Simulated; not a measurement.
# Cu2W2O8, a composed functional: a self-consistent calculation at fixed positions

Program: an electronic-structure code (development build), plane waves with its own PAW datasets. The cell is strained, with displaced atoms. It was generated, and needn't be a real material.

## Input

Lengths are in Å, energies in eV and positions fractional. Keys for the starting density, mixing and convergence are left out.

```yaml
crystal:
  lattice:
    - [4.719424, 0.024881, 0.00993]
    - [-0.703973, 5.883911, -0.030011]
    - [-0.203327, 0.091164, 4.885684]
  atoms:
    - { symbol: Cu, position: [0.503852, 0.640858, 0.264392] }
    - { symbol: Cu, position: [0.486767, 0.33642, 0.744104] }
    - { symbol: W, position: [0.980125, 0.179575, 0.244069] }
    - { symbol: W, position: [0.012321, 0.822052, 0.767804] }
    - { symbol: O, position: [0.247396, 0.366232, 0.397259] }
    - { symbol: O, position: [0.733819, 0.63014, 0.602524] }
    - { symbol: O, position: [0.211952, 0.909328, 0.444343] }
    - { symbol: O, position: [0.789703, 0.093978, 0.554614] }
    - { symbol: O, position: [0.763516, 0.366703, 0.092969] }
    - { symbol: O, position: [0.261149, 0.639697, 0.938738] }
    - { symbol: O, position: [0.774503, 0.883584, 0.074912] }
    - { symbol: O, position: [0.208366, 0.134015, 0.93206] }
kpoints:
  mp_grid: { grid: [4, 3, 4], shift: [0.5, 0.0, 0.5] }
magnetization:
  spin_polarized: false
scf:
  occupations: { method: gaussian, width: 0.0316 }
  lower_state_search: "off"
hamiltonian:
  pseudopotentials: { kind: paw }
  xc: { exchange: r2scan, correlation: pbesol }
basis:
  ecutwfc: 500
```

## Result

- Free energy: -38650.4337 eV per cell, -3220.8695 eV per atom (its zero depends on the PAW datasets)
- Energy extrapolated to zero smearing: -38650.4322 eV per cell
- Valence electrons: 114
- k-points at the start of the run: 24
- Spin: not polarised

Electrons near each atom are the smooth valence density's integral over a sphere (radii in Å: Cu 1.40, W 1.40, O 0.95). The spheres may overlap, only waves up to 11 Å⁻¹ are summed, and the values aren't ionic charges.

| Atom | Electrons |
|---|---|
| Cu 1 | 18.77 |
| Cu 2 | 18.57 |
| W 3 | 14.04 |
| W 4 | 13.20 |
| O 5 | 5.91 |
| O 6 | 5.82 |
| O 7 | 5.74 |
| O 8 | 5.80 |
| O 9 | 5.86 |
| O 10 | 5.75 |
| O 11 | 5.79 |
| O 12 | 5.82 |

Long-wave Fourier components of the smooth valence density, as its integral over the cell times exp(-iG·r), in electrons:

| h k l | d, Å | Re | Im |
|---|---|---|---|
| 0 1 0 | 5.887 | -7.76 | -1.98 |
| 0 0 1 | 4.886 | -0.19 | -1.22 |
| 1 0 0 | 4.686 | -8.70 | -0.45 |
| 1 -1 0 | 3.886 | 30.7 | 1.11 |
| 0 1 1 | 3.786 | 6.64 | 2.26 |
| 0 1 -1 | 3.734 | -7.08 | -1.92 |
| 1 1 0 | 3.480 | 26.9 | 0.48 |
| 1 0 -1 | 3.447 | 0.20 | 0.13 |
| 1 0 1 | 3.320 | 5.81 | -1.01 |
| 1 -1 -1 | 3.103 | -39.4 | -0.48 |
| 1 -1 1 | 2.983 | 33.0 | 0.47 |
| 0 2 0 | 2.943 | -16.8 | -1.29 |
| 1 1 -1 | 2.861 | 32.8 | 3.59 |
| 1 1 1 | 2.809 | -32.8 | -1.53 |

This state isn't known to be the ground state.
